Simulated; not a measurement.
# Hf3Co3B3, PBE: a self-consistent calculation at fixed positions

Program: an electronic-structure code (development build), plane waves with its own PAW datasets. The cell is a known structure type with other elements put in, then strained and with its atoms displaced. It was generated, and needn't be a real material.

## Input

Lengths are in Å, energies in eV and positions fractional. Keys for the starting density, mixing and convergence are left out.

```yaml
crystal:
  lattice:
    - [6.405601, 0.019725, 0.138012]
    - [-3.185718, 5.491075, -0.077116]
    - [0.069093, -0.004688, 3.138108]
  atoms:
    - { symbol: Hf, position: [0.557687, 0.944893, 0.400226] }
    - { symbol: Hf, position: [0.421382, 0.401391, 0.54315] }
    - { symbol: Hf, position: [0.016263, 0.602109, 0.468301] }
    - { symbol: Co, position: [0.989406, 0.973955, 0.580554] }
    - { symbol: B, position: [0.243615, 0.953884, 0.99512] }
    - { symbol: B, position: [0.697748, 0.742773, 0.134315] }
    - { symbol: B, position: [0.044253, 0.28629, 0.96333] }
    - { symbol: Co, position: [0.306725, 0.645101, 0.933607] }
    - { symbol: Co, position: [0.686247, 0.318808, 0.054964] }
kpoints:
  mp_grid: { grid: [3, 3, 6], shift: [0.0, 0.5, 0.5] }
magnetization:
  spin_polarized: false
scf:
  occupations: { method: fermi_dirac }
  lower_state_search: "off"
hamiltonian:
  pseudopotentials: { kind: paw }
  xc: pbe
basis:
  ecutwfc: 420
```

## Result

- Free energy: -63008.6296 eV per cell, -7000.9588 eV per atom (its zero depends on the PAW datasets)
- Energy extrapolated to zero smearing: -63008.5250 eV per cell
- Valence electrons: 138
- k-points at the start of the run: 27
- Spin: not polarised

Electrons near each atom are the smooth valence density's integral over a sphere (radii in Å: Hf 1.40, Co 1.39, B 1.15). The spheres may overlap, only waves up to 11 Å⁻¹ are summed, and the values aren't ionic charges.

| Atom | Electrons |
|---|---|
| Hf 1 | 24.66 |
| Hf 2 | 24.33 |
| Hf 3 | 24.55 |
| Co 4 | 16.95 |
| B 5 | 2.71 |
| B 6 | 2.91 |
| B 7 | 2.67 |
| Co 8 | 18.07 |
| Co 9 | 17.22 |

Long-wave Fourier components of the smooth valence density, as its integral over the cell times exp(-iG·r), in electrons:

| h k l | d, Å | Re | Im |
|---|---|---|---|
| 1 0 0 | 5.548 | -13.1 | -5.03 |
| 1 -1 0 | 5.518 | -15.6 | 1.23 |
| 0 1 0 | 5.501 | -14.4 | 9.59 |
| 2 -1 0 | 3.200 | 11.6 | -29.3 |
| 1 1 0 | 3.191 | 13.0 | 31.9 |
| 1 -2 0 | 3.173 | 20.8 | 33.0 |
| 0 0 1 | 3.136 | -32.8 | -2.94 |
| 2 0 0 | 2.774 | 30.8 | -1.30 |
| 1 -1 1 | 2.773 | -16.8 | 23.5 |
| 1 0 1 | 2.773 | 6.71 | 11.4 |
| 2 -2 0 | 2.759 | 30.3 | -5.60 |
| 0 2 0 | 2.750 | 21.9 | 12.7 |
| 0 1 -1 | 2.728 | -8.25 | -2.74 |
| 0 1 1 | 2.721 | -7.44 | -13.7 |

This state isn't known to be the ground state.
